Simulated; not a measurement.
# Mn2P2S2, PBE with spin-orbit coupling: a self-consistent calculation at fixed positions

Program: an electronic-structure code (development build), plane waves with its own PAW datasets. The cell is a known structure type with other elements put in, at an estimated volume. It was generated, and needn't be a real material.

## Input

Lengths are in Å, energies in eV and positions fractional. Keys for the starting density, mixing and convergence are left out.

```yaml
crystal:
  lattice:
    - [4.63039308, 0.0, 0.0]
    - [0.0, 5.56521388, 0.0]
    - [-0.01183162, 0.0, 3.38858188]
  atoms:
    - { symbol: Mn, position: [0.24824, 0.0, 0.2448], spin: 4.5, spin_axis: [0.12257, 0.88763, 0.44394] }
    - { symbol: Mn, position: [0.75176, 0.5, 0.7552], spin: 4.5, spin_axis: [0.12257, 0.88763, 0.44394] }
    - { symbol: P, position: [0.04766, 0.37149, 0.25547] }
    - { symbol: P, position: [0.95234, 0.87149, 0.74453] }
    - { symbol: S, position: [0.44104, 0.62236, 0.24239] }
    - { symbol: S, position: [0.55896, 0.12236, 0.75761] }
kpoints:
  mp_grid: { grid: [4, 3, 5], shift: [0.5, 0.0, 0.5] }
magnetization:
  noncollinear: true
  spin_orbit: true
scf:
  occupations: { method: cold, width: 0.0636 }
hamiltonian:
  pseudopotentials: { kind: paw_fr }
  xc: pbe
basis:
  ecutwfc: 420
```

## Result

- Free energy: -11116.0406 eV per cell, -1852.6734 eV per atom (its zero depends on the PAW datasets)
- Energy extrapolated to zero smearing: -11116.0408 eV per cell
- Valence electrons: 52
- k-points at the start of the run: 60
- Spin: spinor wavefunctions
- Total spin moment of the cell: about (0.2, 3.7, 1.1) μB

Electrons near each atom are the smooth valence density's integral over a sphere (radii in Å: Mn 1.40, P 1.39, S 1.32). The spheres may overlap, only waves up to 11 Å⁻¹ are summed, and the values aren't ionic charges. The spin moments are the program's own, under a smooth weight round each atom that overlaps its neighbours', so an atom can show some of a neighbour's spin and they needn't add up to the total.

| Atom | Electrons | Spin moment (x, y, z), μB |
|---|---|---|
| Mn 1 | 15.15 | 0.13, 1.77, 0.51 |
| Mn 2 | 15.15 | 0.04, 1.77, 0.50 |
| P 3 | 4.79 | 0.00, 0.00, 0.00 |
| P 4 | 4.79 | 0.00, 0.00, 0.00 |
| S 5 | 5.54 | 0.00, 0.05, 0.01 |
| S 6 | 5.54 | 0.00, 0.05, 0.01 |

Long-wave Fourier components of the smooth valence density, as its integral over the cell times exp(-iG·r), in electrons:

| h k l | d, Å | Re | Im |
|---|---|---|---|
| 1 0 0 | 4.630 | -1.29 | 0.00 |
| 1 1 0 | 3.559 | 0.61 | -20.2 |
| 1 -1 0 | 3.559 | -0.61 | -20.2 |
| 0 0 1 | 3.389 | 0.88 | 0.00 |
| 0 1 1 | 2.894 | 1.03 | -14.7 |
| 0 1 -1 | 2.894 | -1.03 | 14.7 |
| 0 2 0 | 2.783 | 19.8 | -1.61 |
| 1 0 -1 | 2.739 | 21.7 | 0.00 |
| 1 0 1 | 2.730 | -22.2 | 0.00 |
| 1 1 -1 | 2.458 | 3.59 | 0.65 |
| 1 -1 -1 | 2.458 | -3.59 | 0.65 |
| 1 1 1 | 2.451 | -3.46 | -1.78 |
| 1 -1 1 | 2.451 | 3.46 | -1.78 |
| 1 2 0 | 2.385 | 0.07 | 4.61 |

This state isn't known to be the ground state.
